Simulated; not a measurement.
# Ti2F10Ca2, a composed functional: a self-consistent calculation at fixed positions

Program: an electronic-structure code (development build), plane waves with its own PAW datasets. The cell matches entry 1545629 of the Crystallography Open Database, at 1.007 times its volume per atom.

## Input

Lengths are in Å, energies in eV and positions fractional. Keys for the starting density, mixing and convergence are left out.

```yaml
crystal:
  lattice:
    - [2.910971, 3.314905, 3.491245]
    - [2.910971, -3.314905, 3.491245]
    - [3.279761, 0.0, -6.98249]
  atoms:
    - { symbol: Ti, position: [0.0, 0.0, 0.0] }
    - { symbol: Ti, position: [0.0, 0.0, 0.5] }
    - { symbol: F, position: [0.9096, 0.0904, 0.75] }
    - { symbol: F, position: [0.0904, 0.9096, 0.25] }
    - { symbol: F, position: [0.7118, 0.3104, 0.4691] }
    - { symbol: F, position: [0.6896, 0.2882, 0.0309] }
    - { symbol: F, position: [0.2882, 0.6896, 0.5309] }
    - { symbol: F, position: [0.3104, 0.7118, 0.9691] }
    - { symbol: F, position: [0.7505, 0.7917, 0.3818] }
    - { symbol: F, position: [0.2083, 0.2495, 0.1182] }
    - { symbol: F, position: [0.2495, 0.2083, 0.6182] }
    - { symbol: F, position: [0.7917, 0.7505, 0.8818] }
    - { symbol: Ca, position: [0.5418, 0.4582, 0.75] }
    - { symbol: Ca, position: [0.4582, 0.5418, 0.25] }
kpoints:
  mp_grid: { grid: [4, 4, 3], shift: [0.5, 0.5, 0.5] }
magnetization:
  spin_polarized: false
scf:
  occupations: { method: fermi_dirac, width: 0.0241 }
  lower_state_search: "off"
hamiltonian:
  pseudopotentials: { kind: paw }
  xc: { exchange: rpw86, correlation: lda }
basis:
  ecutwfc: 420
```

## Result

- Free energy: -17072.0091 eV per cell, -1219.4292 eV per atom (its zero depends on the PAW datasets)
- Energy extrapolated to zero smearing: -17071.9839 eV per cell
- Valence electrons: 114
- k-points at the start of the run: 16
- Spin: not polarised

Electrons near each atom are the smooth valence density's integral over a sphere (radii in Å: Ti 1.40, F 0.96, Ca 1.40). The spheres may overlap, only waves up to 11 Å⁻¹ are summed, and the values aren't ionic charges.

| Atom | Electrons |
|---|---|
| Ti 1 | 11.61 |
| Ti 2 | 11.61 |
| F 3 | 6.77 |
| F 4 | 6.77 |
| F 5 | 6.75 |
| F 6 | 6.75 |
| F 7 | 6.75 |
| F 8 | 6.75 |
| F 9 | 6.75 |
| F 10 | 6.75 |
| F 11 | 6.75 |
| F 12 | 6.75 |
| Ca 13 | 8.49 |
| Ca 14 | 8.49 |

Long-wave Fourier components of the smooth valence density, as its integral over the cell times exp(-iG·r), in electrons:

| h k l | d, Å | Re | Im |
|---|---|---|---|
| 0 1 0 | 5.165 | 10.7 | 0.00 |
| 1 0 0 | 5.165 | 10.7 | 0.00 |
| 0 1 -1 | 4.808 | -6.48 | 0.00 |
| 1 0 -1 | 4.808 | 6.48 | 0.00 |
| 1 1 0 | 4.119 | 44.2 | 0.00 |
| 0 1 1 | 3.710 | 4.46 | 0.00 |
| 1 0 1 | 3.710 | -4.46 | 0.00 |
| 0 0 2 | 3.495 | 15.5 | 0.00 |
| 1 1 -2 | 3.491 | 16.3 | 0.00 |
| 0 1 -2 | 3.334 | 34.0 | 0.00 |
| 1 0 -2 | 3.334 | 34.0 | 0.00 |
| 1 -1 0 | 3.315 | 34.3 | 0.00 |
| 1 -1 1 | 2.995 | -3.01 | 0.00 |
| 1 -1 -1 | 2.995 | 3.01 | 0.00 |

This state isn't known to be the ground state.
